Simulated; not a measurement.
# KAg2PS4, PBE with spin-orbit coupling: a self-consistent calculation at fixed positions

Program: an electronic-structure code (development build), plane waves with its own PAW datasets. The cell matches entry 1509658 of the Crystallography Open Database, at 0.988 times its volume per atom.

## Input

Lengths are in Å, energies in eV and positions fractional. Keys for the starting density, mixing and convergence are left out.

```yaml
crystal:
  lattice:
    - [-3.309681, 3.309681, 4.067605]
    - [3.309681, -3.309681, 4.067605]
    - [3.309681, 3.309681, -4.067605]
  atoms:
    - { symbol: K, position: [0.5, 0.5, 0.0] }
    - { symbol: Ag, position: [0.75, 0.25, 0.5] }
    - { symbol: Ag, position: [0.25, 0.75, 0.5] }
    - { symbol: P, position: [0.0, 0.0, 0.0] }
    - { symbol: S, position: [0.32111, 0.32111, 0.36262] }
    - { symbol: S, position: [0.67889, 0.04151, 0.0] }
    - { symbol: S, position: [0.95849, 0.95849, 0.63738] }
    - { symbol: S, position: [0.04151, 0.67889, 0.0] }
kpoints:
  mp_grid: { grid: [4, 4, 4], shift: [0.5, 0.5, 0.5] }
magnetization:
  noncollinear: true
  spin_orbit: true
scf:
  occupations: { method: cold, width: 0.0222 }
hamiltonian:
  pseudopotentials: { kind: paw_fr }
  xc: pbe
basis:
  ecutwfc: 420
```

## Result

- Free energy: -21091.3782 eV per cell, -2636.4223 eV per atom (its zero depends on the PAW datasets)
- Energy extrapolated to zero smearing: -21091.3782 eV per cell
- Valence electrons: 76
- k-points at the start of the run: 11
- Spin: spinor wavefunctions, with every site's spin moment under 0.01 μB

Electrons near each atom are the smooth valence density's integral over a sphere (radii in Å: K 1.40, Ag 1.40, P 1.39, S 1.32). The spheres may overlap, only waves up to 11 Å⁻¹ are summed, and the values aren't ionic charges.

| Atom | Electrons |
|---|---|
| K 1 | 7.84 |
| Ag 2 | 18.01 |
| Ag 3 | 18.01 |
| P 4 | 5.61 |
| S 5 | 5.50 |
| S 6 | 5.50 |
| S 7 | 5.50 |
| S 8 | 5.50 |

Long-wave Fourier components of the smooth valence density, as its integral over the cell times exp(-iG·r), in electrons:

| h k l | d, Å | Re | Im |
|---|---|---|---|
| 0 1 0 | 5.134 | 1.17 | 0.00 |
| 0 1 -1 | 5.134 | 1.17 | 0.00 |
| 1 0 0 | 5.134 | 1.17 | 0.00 |
| 1 0 -1 | 5.134 | 1.17 | 0.00 |
| 0 0 1 | 4.681 | -18.8 | 0.00 |
| 1 -1 0 | 4.681 | -18.8 | 0.00 |
| 1 1 -1 | 4.068 | -23.8 | 0.00 |
| 1 -1 1 | 3.310 | 26.5 | 0.00 |
| 1 -1 -1 | 3.310 | 26.5 | 0.00 |
| 0 2 -1 | 3.070 | 32.1 | -8.84 |
| 1 1 0 | 3.070 | 32.1 | 8.84 |
| 1 1 -2 | 3.070 | 32.1 | 8.84 |
| 2 0 -1 | 3.070 | 32.1 | -8.84 |
| 0 1 1 | 2.782 | -4.93 | 4.98 |

This state isn't known to be the ground state.
